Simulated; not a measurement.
# Ce2Se2O2, BLYP with spin-orbit coupling: a self-consistent calculation at fixed positions

Program: an electronic-structure code (development build), plane waves with its own PAW datasets. The cell is a known structure type with other elements put in, then strained and with its atoms displaced. It was generated, and needn't be a real material.

## Input

Lengths are in Å, energies in eV and positions fractional. Keys for the starting density, mixing and convergence are left out.

```yaml
crystal:
  lattice:
    - [3.956827, 0.001866, 0.012807]
    - [0.001866, 4.071353, 0.028549]
    - [0.022377, 0.049883, 7.252414]
  atoms:
    - { symbol: Ce, position: [0.261011, 0.248526, 0.188957] }
    - { symbol: Ce, position: [0.758627, 0.741401, 0.816259] }
    - { symbol: Se, position: [0.24874, 0.236612, 0.640799] }
    - { symbol: Se, position: [0.726549, 0.742001, 0.371713] }
    - { symbol: O, position: [0.745769, 0.235185, 0.007575] }
    - { symbol: O, position: [0.245306, 0.756636, 0.007439] }
kpoints:
  mp_grid: { grid: [5, 5, 3], shift: [0.5, 0.5, 0.0] }
magnetization:
  noncollinear: true
  spin_orbit: true
scf:
  occupations: { method: fermi_dirac }
hamiltonian:
  pseudopotentials: { kind: paw_fr }
  xc: blyp
basis:
  ecutwfc: 420
```

## Result

- Free energy: -25311.7254 eV per cell, -4218.6209 eV per atom (its zero depends on the PAW datasets)
- Energy extrapolated to zero smearing: -25311.6631 eV per cell
- Valence electrons: 68
- k-points at the start of the run: 38
- Spin: spinor wavefunctions, with every site's spin moment under 0.01 μB

Electrons near each atom are the smooth valence density's integral over a sphere (radii in Å: Ce 1.40, Se 1.40, O 0.95). The spheres may overlap, only waves up to 11 Å⁻¹ are summed, and the values aren't ionic charges.

| Atom | Electrons |
|---|---|
| Ce 1 | 9.27 |
| Ce 2 | 9.25 |
| Se 3 | 15.03 |
| Se 4 | 15.02 |
| O 5 | 5.66 |
| O 6 | 5.66 |

Long-wave Fourier components of the smooth valence density, as its integral over the cell times exp(-iG·r), in electrons:

| h k l | d, Å | Re | Im |
|---|---|---|---|
| 0 0 1 | 7.252 | -0.55 | 0.10 |
| 0 1 0 | 4.071 | 0.84 | 0.04 |
| 1 0 0 | 3.957 | -1.85 | -0.13 |
| 0 0 2 | 3.626 | -1.31 | -0.44 |
| 0 1 1 | 3.571 | 7.63 | 0.32 |
| 0 1 -1 | 3.529 | -7.01 | -1.40 |
| 1 0 1 | 3.483 | 8.51 | 1.56 |
| 1 0 -1 | 3.464 | -6.25 | -2.44 |
| 1 1 0 | 2.839 | -20.3 | -2.32 |
| 1 -1 0 | 2.836 | 20.4 | -0.57 |
| 0 1 2 | 2.727 | -25.1 | 0.20 |
| 0 1 -2 | 2.689 | 25.8 | 3.34 |
| 1 0 2 | 2.682 | -25.0 | 0.51 |
| 1 0 -2 | 2.665 | 25.1 | 2.99 |

This state isn't known to be the ground state. An open f shell has many self-consistent states, and a run often ends in a higher one.
